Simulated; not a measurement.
# ScC2Si2, PBE0: a self-consistent calculation at fixed positions

Program: an electronic-structure code (development build), plane waves with its own PAW datasets. The cell is a known structure type with other elements put in, then strained and with its atoms displaced. It was generated, and needn't be a real material.

## Input

Lengths are in Å, energies in eV and positions fractional. Keys for the starting density, mixing and convergence are left out.

```yaml
crystal:
  lattice:
    - [-0.030763, 3.614707, 0.011518]
    - [3.567173, -0.030763, 0.005331]
    - [1.761398, 1.777265, -4.594515]
  atoms:
    - { symbol: Sc, position: [0.988007, 0.01602, 0.001647] }
    - { symbol: C, position: [0.745628, 0.25157, 0.491885] }
    - { symbol: C, position: [0.272912, 0.785699, 0.47714] }
    - { symbol: Si, position: [0.405849, 0.387583, 0.251349] }
    - { symbol: Si, position: [0.621314, 0.631799, 0.769619] }
kpoints:
  mp_grid: { grid: [3, 3, 2], shift: [0, 0, 0] }
magnetization:
  spin_polarized: false
scf:
  occupations: { method: methfessel_paxton, width: 0.0102 }
hamiltonian:
  pseudopotentials: { kind: paw }
  xc: pbe0
basis:
  ecutwfc: 420
```

## Result

The hybrid ran on the mesh above. Its free energy and density were then corrected to a 5×5×4 mesh, by adding the change that a PBE run showed between the two meshes.

- Free energy: -3905.4040 eV per cell, -781.0808 eV per atom (its zero depends on the PAW datasets)
- Valence electrons: 27
- k-points at the start of the run: 10
- Spin: not polarised

Electrons near each atom are the smooth valence density's integral over a sphere (radii in Å: Sc 1.40, C 1.06, Si 1.40). The spheres may overlap, only waves up to 11 Å⁻¹ are summed, and the values aren't ionic charges.

| Atom | Electrons |
|---|---|
| Sc 1 | 9.66 |
| C 2 | 3.64 |
| C 3 | 3.63 |
| Si 4 | 4.16 |
| Si 5 | 3.83 |

Long-wave Fourier components of the smooth valence density, as its integral over the cell times exp(-iG·r), in electrons:

| h k l | d, Å | Re | Im |
|---|---|---|---|
| 0 0 1 | 4.603 | 2.43 | -0.73 |
| 1 0 0 | 3.372 | 4.14 | 0.75 |
| 1 0 1 | 3.357 | 5.12 | 0.77 |
| 0 1 0 | 3.329 | 5.26 | -0.64 |
| 0 1 1 | 3.322 | 4.37 | -0.48 |
| 1 -1 0 | 2.561 | 2.63 | 0.68 |
| 1 1 1 | 2.517 | 2.55 | -0.13 |
| 1 0 -1 | 2.347 | 5.72 | 0.36 |
| 1 0 2 | 2.332 | 5.35 | 0.15 |
| 0 1 -1 | 2.330 | 4.78 | -0.30 |
| 0 1 2 | 2.323 | 5.23 | -0.68 |
| 0 0 2 | 2.301 | 7.62 | 0.64 |
| 1 -1 -1 | 2.240 | 7.74 | 0.79 |
| 1 -1 1 | 2.236 | 7.56 | 1.22 |

This state isn't known to be the ground state.
